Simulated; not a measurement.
# IrTb2Si4Al6, PBE: a self-consistent calculation at fixed positions

Program: an electronic-structure code (development build), plane waves with its own PAW datasets. The cell is a slab in vacuum. It was generated, and needn't be a real material.

## Input

Lengths are in Å, energies in eV and positions fractional. Keys for the starting density, mixing and convergence are left out.

```yaml
crystal:
  lattice:
    - [6.922049, 0.0, 0.0]
    - [2.30702, 16.329803, 0.0]
    - [0.0, 0.0, 9.254106]
  atoms:
    - { symbol: Ir, position: [0.747032, 0.009538, 0.117795] }
    - { symbol: Tb, position: [0.301131, 0.306286, 0.103449] }
    - { symbol: Tb, position: [0.178858, 0.700614, 0.110702] }
    - { symbol: Si, position: [0.62361, 0.397203, 0.102728] }
    - { symbol: Si, position: [0.861295, 0.587455, 0.102953] }
    - { symbol: Al, position: [0.045644, 0.046546, 0.096242] }
    - { symbol: Al, position: [0.378329, 0.957183, 0.114255] }
    - { symbol: Al, position: [0.931367, 0.441515, 0.077766] }
    - { symbol: Al, position: [0.593625, 0.548575, 0.114765] }
    - { symbol: Si, position: [0.981623, 0.202535, 0.125195] }
    - { symbol: Si, position: [0.431614, 0.814125, 0.10102] }
    - { symbol: Al, position: [0.700038, 0.132681, 0.114516] }
    - { symbol: Al, position: [0.785908, 0.848151, 0.109164] }
kpoints:
  mp_grid: { grid: [3, 2, 1], shift: [0.0, 0.5, 0.0] }
magnetization:
  spin_polarized: false
scf:
  occupations: { method: fermi_dirac }
  lower_state_search: "off"
hamiltonian:
  pseudopotentials: { kind: paw }
  xc: pbe
basis:
  ecutwfc: 420
```

## Result

- Free energy: -37566.1019 eV per cell, -2889.7001 eV per atom (its zero depends on the PAW datasets)
- Energy extrapolated to zero smearing: -37565.1152 eV per cell
- Valence electrons: 89
- k-points at the start of the run: 3
- Spin: not polarised

Electrons near each atom are the smooth valence density's integral over a sphere (radii in Å: Ir 1.40, Tb 1.40, Si 1.40, Al 1.40). The spheres may overlap, only waves up to 11 Å⁻¹ are summed, and the values aren't ionic charges.

| Atom | Electrons |
|---|---|
| Ir 1 | 16.24 |
| Tb 2 | 16.80 |
| Tb 3 | 16.80 |
| Si 4 | 3.14 |
| Si 5 | 3.36 |
| Al 6 | 2.31 |
| Al 7 | 1.95 |
| Al 8 | 2.09 |
| Al 9 | 2.29 |
| Si 10 | 3.05 |
| Si 11 | 3.19 |
| Al 12 | 2.87 |
| Al 13 | 1.78 |

Long-wave Fourier components of the smooth valence density, as its integral over the cell times exp(-iG·r), in electrons:

| h k l | d, Å | Re | Im |
|---|---|---|---|
| 0 1 0 | 16.330 | 4.61 | -1.19 |
| 0 0 1 | 9.254 | 62.5 | -51.0 |
| 0 2 0 | 8.165 | -7.15 | 0.11 |
| 0 1 1 | 8.051 | 1.83 | -4.89 |
| 0 1 -1 | 8.051 | 2.53 | 2.77 |
| 1 0 0 | 6.854 | 2.24 | -7.20 |
| 1 1 0 | 6.661 | 1.49 | 26.4 |
| 0 2 1 | 6.122 | -7.04 | 5.06 |
| 0 2 -1 | 6.122 | -5.30 | -3.61 |
| 1 -1 0 | 6.026 | -2.59 | 12.3 |
| 1 2 0 | 5.653 | 2.98 | 25.7 |
| 1 0 1 | 5.508 | -2.72 | -8.24 |
| 1 0 -1 | 5.508 | 5.77 | -5.48 |
| 0 3 0 | 5.443 | 34.0 | -4.33 |

This state isn't known to be the ground state.
